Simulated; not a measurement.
# WCu2S4, BLYP: a self-consistent calculation at fixed positions

Program: an electronic-structure code (development build), plane waves with its own PAW datasets. The cell is strained, with displaced atoms. It was generated, and needn't be a real material.

## Input

Lengths are in Å, energies in eV and positions fractional. Keys for the starting density, mixing and convergence are left out.

```yaml
crystal:
  lattice:
    - [-0.046333, 5.528916, -0.052039]
    - [5.634798, -0.046333, -0.042375]
    - [2.833417, 2.789413, -4.740581]
  atoms:
    - { symbol: W, position: [0.025615, 0.01412, 0.012256] }
    - { symbol: Cu, position: [0.003553, 0.494858, 0.016442] }
    - { symbol: Cu, position: [0.518044, 0.029677, 0.985132] }
    - { symbol: S, position: [0.341801, 0.370651, 0.801216] }
    - { symbol: S, position: [0.650739, 0.104434, 0.232155] }
    - { symbol: S, position: [0.852585, 0.822261, 0.766393] }
    - { symbol: S, position: [0.118181, 0.626572, 0.271661] }
kpoints:
  mp_grid: { grid: [4, 4, 4], shift: [0.5, 0.0, 0.5] }
magnetization:
  spin_polarized: false
scf:
  occupations: { method: fermi_dirac }
  lower_state_search: "off"
hamiltonian:
  pseudopotentials: { kind: paw }
  xc: blyp
basis:
  ecutwfc: 420
```

## Result

- Free energy: -27304.9593 eV per cell, -3900.7085 eV per atom (its zero depends on the PAW datasets)
- Energy extrapolated to zero smearing: -27304.9521 eV per cell
- Valence electrons: 76
- k-points at the start of the run: 32
- Spin: not polarised

Electrons near each atom are the smooth valence density's integral over a sphere (radii in Å: W 1.40, Cu 1.40, S 1.32). The spheres may overlap, only waves up to 11 Å⁻¹ are summed, and the values aren't ionic charges.

| Atom | Electrons |
|---|---|
| W 1 | 12.98 |
| Cu 2 | 19.07 |
| Cu 3 | 18.91 |
| S 4 | 5.92 |
| S 5 | 5.72 |
| S 6 | 5.27 |
| S 7 | 5.43 |

Long-wave Fourier components of the smooth valence density, as its integral over the cell times exp(-iG·r), in electrons:

| h k l | d, Å | Re | Im |
|---|---|---|---|
| 0 1 1 | 4.865 | 9.95 | -4.77 |
| 1 0 1 | 4.805 | 9.40 | -4.52 |
| 0 1 0 | 4.796 | 9.54 | -3.32 |
| 1 0 0 | 4.722 | 11.3 | 0.31 |
| 0 0 1 | 4.692 | 45.4 | -1.15 |
| 1 -1 0 | 3.979 | -22.7 | -0.13 |
| 1 1 1 | 3.913 | -22.7 | 0.64 |
| 1 1 2 | 3.043 | -22.5 | -8.94 |
| 1 -1 1 | 3.039 | -19.7 | 9.36 |
| 1 -1 -1 | 3.030 | -21.4 | -10.4 |
| 1 1 0 | 2.968 | -23.1 | 12.3 |
| 0 2 1 | 2.817 | 25.4 | -7.39 |
| 2 0 1 | 2.764 | 24.8 | -6.55 |
| 0 1 2 | 2.754 | 6.54 | -1.71 |

This state isn't known to be the ground state.
